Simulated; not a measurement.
# Ti4, a composed functional: a self-consistent calculation at fixed positions

Program: an electronic-structure code (development build), plane waves with its own PAW datasets. The cell is strained, with displaced atoms. It was generated, and needn't be a real material.

## Input

Lengths are in Å, energies in eV and positions fractional. Keys for the starting density, mixing and convergence are left out.

```yaml
crystal:
  lattice:
    - [0.011195, 0.009789, 3.943269]
    - [3.951854, -0.009323, 0.011195]
    - [1.972202, 3.953758, 1.987022]
  atoms:
    - { symbol: Ti, position: [0.985813, 0.985972, 0.980681], spin: 1.0 }
    - { symbol: Ti, position: [0.52117, 0.464978, 0.012157], spin: -1.0 }
    - { symbol: Ti, position: [0.780615, 0.246917, 0.49002], spin: 1.0 }
    - { symbol: Ti, position: [0.241579, 0.735341, 0.462226], spin: -1.0 }
kpoints:
  mp_grid: { grid: [5, 5, 5], shift: [0, 0, 0] }
magnetization:
  spin_polarized: true
scf:
  occupations: { method: fermi_dirac }
hamiltonian:
  pseudopotentials: { kind: paw }
  xc: { preset: r2scan0, exx: 0.059 }
basis:
  ecutwfc: 500
```

## Result

- Free energy: -10014.9863 eV per cell, -2503.7466 eV per atom (its zero depends on the PAW datasets)
- Energy extrapolated to zero smearing: -10014.9209 eV per cell
- Valence electrons: 48
- k-points at the start of the run: 63
- Spin: collinear, with every site's spin moment under 0.01 μB

Electrons near each atom are the smooth valence density's integral over a sphere (radii in Å: Ti 1.40). The spheres may overlap, only waves up to 11 Å⁻¹ are summed, and the values aren't ionic charges.

| Atom | Electrons |
|---|---|
| Ti 1 | 11.19 |
| Ti 2 | 11.20 |
| Ti 3 | 11.19 |
| Ti 4 | 11.20 |

Long-wave Fourier components of the smooth valence density, as its integral over the cell times exp(-iG·r), in electrons:

| h k l | d, Å | Re | Im |
|---|---|---|---|
| 0 0 1 | 3.954 | 0.18 | -2.30 |
| 0 1 0 | 3.542 | -0.45 | -1.11 |
| 1 0 1 | 3.536 | -3.48 | 3.21 |
| 0 1 1 | 3.528 | 1.91 | 0.95 |
| 1 0 0 | 3.522 | 2.09 | 1.72 |
| 1 1 1 | 2.799 | 0.24 | 0.30 |
| 1 -1 0 | 2.783 | -0.27 | -0.63 |
| 1 1 2 | 2.285 | 20.8 | 4.89 |
| 1 1 0 | 2.284 | 22.1 | 1.33 |
| 1 -1 1 | 2.283 | 21.6 | -1.37 |
| 1 -1 -1 | 2.269 | 21.5 | -5.21 |
| 0 1 -1 | 2.197 | -0.32 | -1.68 |
| 1 0 2 | 2.196 | 2.93 | 3.91 |
| 0 1 2 | 2.188 | -2.33 | 0.59 |

This state isn't known to be the ground state.
